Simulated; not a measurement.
# Te2FeRb, LDA with spin-orbit coupling: a self-consistent calculation at fixed positions

Program: an electronic-structure code (development build), plane waves with its own PAW datasets. The cell is a known structure type with other elements put in, then strained and with its atoms displaced. It was generated, and needn't be a real material.

## Input

Lengths are in Å, energies in eV and positions fractional. Keys for the starting density, mixing and convergence are left out.

```yaml
crystal:
  lattice:
    - [4.388177, -0.116201, 0.101055]
    - [-2.294722, 3.869494, 0.031925]
    - [0.247322, -2.371122, 8.129591]
  atoms:
    - { symbol: Te, position: [0.241123, 0.462576, 0.71005] }
    - { symbol: Te, position: [0.759262, 0.531483, 0.283966] }
    - { symbol: Fe, position: [0.492354, 0.991595, 0.499363] }
    - { symbol: Rb, position: [0.019628, 0.00264, 0.997975] }
kpoints:
  mp_grid: { grid: [5, 5, 3], shift: [0.0, 0.0, 0.0] }
magnetization:
  noncollinear: true
  spin_orbit: true
scf:
  occupations: { method: fermi_dirac }
hamiltonian:
  pseudopotentials: { kind: paw_fr }
  xc: lda
basis:
  ecutwfc: 420
```

## Result

- Free energy: -21249.3771 eV per cell, -5312.3443 eV per atom (its zero depends on the PAW datasets)
- Energy extrapolated to zero smearing: -21249.2438 eV per cell
- Valence electrons: 57
- k-points at the start of the run: 38
- Spin: spinor wavefunctions, with every site's spin moment under 0.01 μB

Electrons near each atom are the smooth valence density's integral over a sphere (radii in Å: Te 1.40, Fe 1.40, Rb 1.40). The spheres may overlap, only waves up to 11 Å⁻¹ are summed, and the values aren't ionic charges.

| Atom | Electrons |
|---|---|
| Te 1 | 14.00 |
| Te 2 | 14.00 |
| Fe 3 | 14.91 |
| Rb 4 | 7.49 |

Long-wave Fourier components of the smooth valence density, as its integral over the cell times exp(-iG·r), in electrons:

| h k l | d, Å | Re | Im |
|---|---|---|---|
| 0 0 1 | 8.172 | -14.1 | -0.09 |
| 0 0 2 | 4.086 | -2.25 | -0.54 |
| 1 -1 0 | 3.829 | -3.85 | -0.59 |
| 0 1 -1 | 3.735 | -7.04 | -0.77 |
| 1 -1 1 | 3.727 | -4.24 | -0.48 |
| 1 0 0 | 3.702 | -6.13 | -1.25 |
| 0 1 0 | 3.680 | -3.72 | 0.18 |
| 1 0 -1 | 3.492 | -3.69 | 0.29 |
| 1 0 1 | 3.264 | 35.7 | 0.45 |
| 1 -1 -1 | 3.256 | 34.9 | -1.36 |
| 0 1 -2 | 3.170 | 35.1 | -0.02 |
| 1 -1 2 | 3.075 | -1.55 | -0.28 |
| 0 1 1 | 3.072 | 1.04 | -0.36 |
| 1 0 -2 | 2.875 | -0.09 | -1.31 |

A later search on this cell and these settings reached a lower state, so the state above isn't the ground state.
